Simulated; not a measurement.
# B2Ru3Lu, a composed functional: a self-consistent calculation at fixed positions

Program: an electronic-structure code (development build), plane waves with its own PAW datasets. The cell is a known structure type with other elements put in, at an estimated volume. It was generated, and needn't be a real material.

## Input

Lengths are in Å, energies in eV and positions fractional. Keys for the starting density, mixing and convergence are left out.

```yaml
crystal:
  lattice:
    - [5.388916, 0.0, 0.0]
    - [-2.694458, 4.66694, 0.0]
    - [0.0, 0.0, 3.026882]
  atoms:
    - { symbol: B, position: [0.3333, 0.6667, 0.0] }
    - { symbol: B, position: [0.6666, 0.3333, 0.0] }
    - { symbol: Ru, position: [0.5, 0.0, 0.5] }
    - { symbol: Ru, position: [0.5, 0.5, 0.5] }
    - { symbol: Ru, position: [0.0, 0.5, 0.5] }
    - { symbol: Lu, position: [0.0, 0.0, 0.0] }
kpoints:
  mp_grid: { grid: [4, 4, 6], shift: [0.0, 0.0, 0.0] }
magnetization:
  spin_polarized: false
scf:
  occupations: { method: fermi_dirac, width: 0.0871 }
  lower_state_search: "off"
hamiltonian:
  pseudopotentials: { kind: paw }
  xc:
    exchange: { pbe: { weight: 1.0, kappa: 0.951, mu: 0.1552 } }
    correlation: pbesol
basis:
  ecutwfc: 420
```

## Result

- Free energy: -32494.7270 eV per cell, -5415.7878 eV per atom (its zero depends on the PAW datasets)
- Energy extrapolated to zero smearing: -32494.6739 eV per cell
- Valence electrons: 79
- k-points at the start of the run: 28
- Spin: not polarised

Electrons near each atom are the smooth valence density's integral over a sphere (radii in Å: B 1.15, Ru 1.40, Lu 1.40). The spheres may overlap, only waves up to 11 Å⁻¹ are summed, and the values aren't ionic charges.

| Atom | Electrons |
|---|---|
| B 1 | 3.23 |
| B 2 | 3.23 |
| Ru 3 | 15.62 |
| Ru 4 | 15.62 |
| Ru 5 | 15.62 |
| Lu 6 | 22.98 |

Long-wave Fourier components of the smooth valence density, as its integral over the cell times exp(-iG·r), in electrons:

| h k l | d, Å | Re | Im |
|---|---|---|---|
| 0 1 0 | 4.667 | 5.93 | 0.00 |
| 1 0 0 | 4.667 | 5.92 | 0.00 |
| 1 -1 0 | 4.667 | 5.92 | 0.00 |
| 0 0 1 | 3.027 | -9.12 | 0.00 |
| 1 1 0 | 2.695 | 9.50 | 0.00 |
| 1 -2 0 | 2.695 | 9.50 | 0.00 |
| 2 -1 0 | 2.695 | 9.50 | 0.00 |
| 0 1 1 | 2.539 | 22.5 | 0.00 |
| 0 1 -1 | 2.539 | 22.5 | 0.00 |
| 1 0 1 | 2.539 | 22.5 | 0.00 |
| 1 0 -1 | 2.539 | 22.5 | 0.00 |
| 1 -1 1 | 2.539 | 22.5 | 0.00 |
| 1 -1 -1 | 2.539 | 22.5 | 0.00 |
| 0 2 0 | 2.333 | 35.3 | 0.00 |

This state isn't known to be the ground state.
